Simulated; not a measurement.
# Cs2N2O6, a composed functional: a self-consistent calculation at fixed positions

Program: an electronic-structure code (development build), plane waves with its own PAW datasets. The cell is a slab in vacuum. It was generated, and needn't be a real material.

## Input

Lengths are in Å, energies in eV and positions fractional. Keys for the starting density, mixing and convergence are left out.

```yaml
crystal:
  lattice:
    - [7.661113, 0.0, 0.0]
    - [0.000563, -4.902745, 0.0]
    - [0.0, 0.0, 19.59066986]
  atoms:
    - { symbol: Cs, position: [0.071152, 0.587751, 0.43388001] }
    - { symbol: Cs, position: [0.574798, 0.407859, 0.4353422] }
    - { symbol: "N", position: [0.289152, 0.000126, 0.53232132] }
    - { symbol: "N", position: [0.784326, 0.002566, 0.5323158] }
    - { symbol: O, position: [0.38689, 0.883576, 0.49618423] }
    - { symbol: O, position: [0.190347, 0.8798, 0.5646578] }
    - { symbol: O, position: [0.887832, 0.114883, 0.49734241] }
    - { symbol: O, position: [0.68574, 0.119362, 0.56611999] }
    - { symbol: O, position: [0.28964, 0.238659, 0.53182427] }
    - { symbol: O, position: [0.786931, 0.760413, 0.53402411] }
kpoints:
  mp_grid: { grid: [3, 4, 1], shift: [0.0, 0.0, 0.0] }
magnetization:
  spin_polarized: false
scf:
  occupations: { method: fermi_dirac }
  lower_state_search: "off"
hamiltonian:
  pseudopotentials: { kind: paw }
  xc: { exchange: b88, correlation: lda }
efield:
  axis: 3
  dipole_correction: true
basis:
  ecutwfc: 420
```

## Result

- Free energy: -15746.0321 eV per cell, -1574.6032 eV per atom (its zero depends on the PAW datasets)
- Energy extrapolated to zero smearing: -15746.0100 eV per cell
- Valence electrons: 64
- k-points at the start of the run: 7
- Spin: not polarised

Electrons near each atom are the smooth valence density's integral over a sphere (radii in Å: Cs 1.40, N 1.02, O 0.95). The spheres may overlap, only waves up to 11 Å⁻¹ are summed, and the values aren't ionic charges.

| Atom | Electrons |
|---|---|
| Cs 1 | 6.69 |
| Cs 2 | 6.70 |
| N 3 | 7.84 |
| N 4 | 7.70 |
| O 5 | 6.23 |
| O 6 | 6.24 |
| O 7 | 6.21 |
| O 8 | 6.22 |
| O 9 | 6.23 |
| O 10 | 6.18 |

Long-wave Fourier components of the smooth valence density, as its integral over the cell times exp(-iG·r), in electrons:

| h k l | d, Å | Re | Im |
|---|---|---|---|
| 0 0 1 | 19.591 | -60.2 | 2.35 |
| 0 0 2 | 9.795 | 50.0 | -5.30 |
| 1 0 0 | 7.661 | -0.29 | 0.12 |
| 1 0 1 | 7.135 | 0.20 | -0.23 |
| 1 0 -1 | 7.135 | 0.40 | 0.07 |
| 0 0 3 | 6.530 | -36.2 | 8.75 |
| 1 0 2 | 6.035 | -0.14 | 0.22 |
| 1 0 -2 | 6.035 | -0.47 | -0.26 |
| 1 0 3 | 4.970 | 0.11 | -0.08 |
| 1 0 -3 | 4.970 | 0.47 | 0.38 |
| 0 1 0 | 4.903 | 14.8 | -0.12 |
| 0 0 4 | 4.898 | 21.9 | -12.1 |
| 0 1 1 | 4.756 | -14.8 | 8.52 |
| 0 1 -1 | 4.756 | -14.7 | -8.28 |

This state isn't known to be the ground state.
